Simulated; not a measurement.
# La2Cu8Si6, r2SCAN: a self-consistent calculation at fixed positions

Program: an electronic-structure code (development build), plane waves with its own PAW datasets. The cell is a known structure type with other elements put in, at an estimated volume. It was generated, and needn't be a real material.

## Input

Lengths are in Å, energies in eV and positions fractional. Keys for the starting density, mixing and convergence are left out.

```yaml
crystal:
  lattice:
    - [5.624979, 0.0, 0.0]
    - [0.0, 5.624979, 0.0]
    - [0.0, 0.0, 7.145776]
  atoms:
    - { symbol: La, position: [0.25, 0.25, 0.02013] }
    - { symbol: La, position: [0.75, 0.75, 0.97987] }
    - { symbol: Cu, position: [0.48269, 0.01731, 0.67259] }
    - { symbol: Cu, position: [0.48269, 0.48269, 0.67259] }
    - { symbol: Cu, position: [0.01731, 0.48269, 0.67259] }
    - { symbol: Cu, position: [0.01731, 0.01731, 0.67259] }
    - { symbol: Cu, position: [0.98269, 0.98269, 0.32741] }
    - { symbol: Cu, position: [0.98269, 0.51731, 0.32741] }
    - { symbol: Cu, position: [0.51731, 0.51731, 0.32741] }
    - { symbol: Cu, position: [0.51731, 0.98269, 0.32741] }
    - { symbol: Si, position: [0.75, 0.25, 0.8466] }
    - { symbol: Si, position: [0.25, 0.75, 0.8466] }
    - { symbol: Si, position: [0.25, 0.75, 0.1534] }
    - { symbol: Si, position: [0.75, 0.25, 0.1534] }
    - { symbol: Si, position: [0.25, 0.25, 0.4756] }
    - { symbol: Si, position: [0.75, 0.75, 0.5244] }
kpoints:
  mp_grid: { grid: [3, 3, 3], shift: [0.0, 0.0, 0.0] }
magnetization:
  spin_polarized: false
scf:
  occupations: { method: tetrahedron }
  lower_state_search: "off"
hamiltonian:
  pseudopotentials: { kind: paw }
  xc: r2scan
basis:
  ecutwfc: 500
```

## Result

- Free energy: -69417.5846 eV per cell, -4338.5990 eV per atom (its zero depends on the PAW datasets)
- Valence electrons: 198
- k-points at the start of the run: 6
- Spin: not polarised

Electrons near each atom are the smooth valence density's integral over a sphere (radii in Å: La 1.40, Cu 1.40, Si 1.40). The spheres may overlap, only waves up to 11 Å⁻¹ are summed, and the values aren't ionic charges.

| Atom | Electrons |
|---|---|
| La 1 | 8.47 |
| La 2 | 8.47 |
| Cu 3 | 19.09 |
| Cu 4 | 19.09 |
| Cu 5 | 19.09 |
| Cu 6 | 19.09 |
| Cu 7 | 19.09 |
| Cu 8 | 19.09 |
| Cu 9 | 19.09 |
| Cu 10 | 19.09 |
| Si 11 | 3.89 |
| Si 12 | 3.89 |
| Si 13 | 3.89 |
| Si 14 | 3.89 |
| Si 15 | 3.87 |
| Si 16 | 3.87 |

Long-wave Fourier components of the smooth valence density, as its integral over the cell times exp(-iG·r), in electrons:

| h k l | d, Å | Re | Im |
|---|---|---|---|
| 0 0 1 | 7.146 | -48.5 | 0.00 |
| 0 1 1 | 4.420 | 10.4 | 0.00 |
| 0 1 -1 | 4.420 | -10.4 | 0.00 |
| 1 0 1 | 4.420 | 10.4 | 0.00 |
| 1 0 -1 | 4.420 | -10.4 | 0.00 |
| 1 1 0 | 3.978 | -9.38 | 0.00 |
| 1 -1 0 | 3.978 | 9.38 | 0.00 |
| 0 0 2 | 3.573 | -59.3 | 0.00 |
| 1 1 1 | 3.475 | -2.68 | 0.00 |
| 1 1 -1 | 3.475 | -2.68 | 0.00 |
| 1 -1 1 | 3.475 | 2.68 | 0.00 |
| 1 -1 -1 | 3.475 | 2.68 | 0.00 |
| 0 1 2 | 3.016 | -11.9 | 0.00 |
| 0 1 -2 | 3.016 | 11.9 | 0.00 |

This state isn't known to be the ground state.
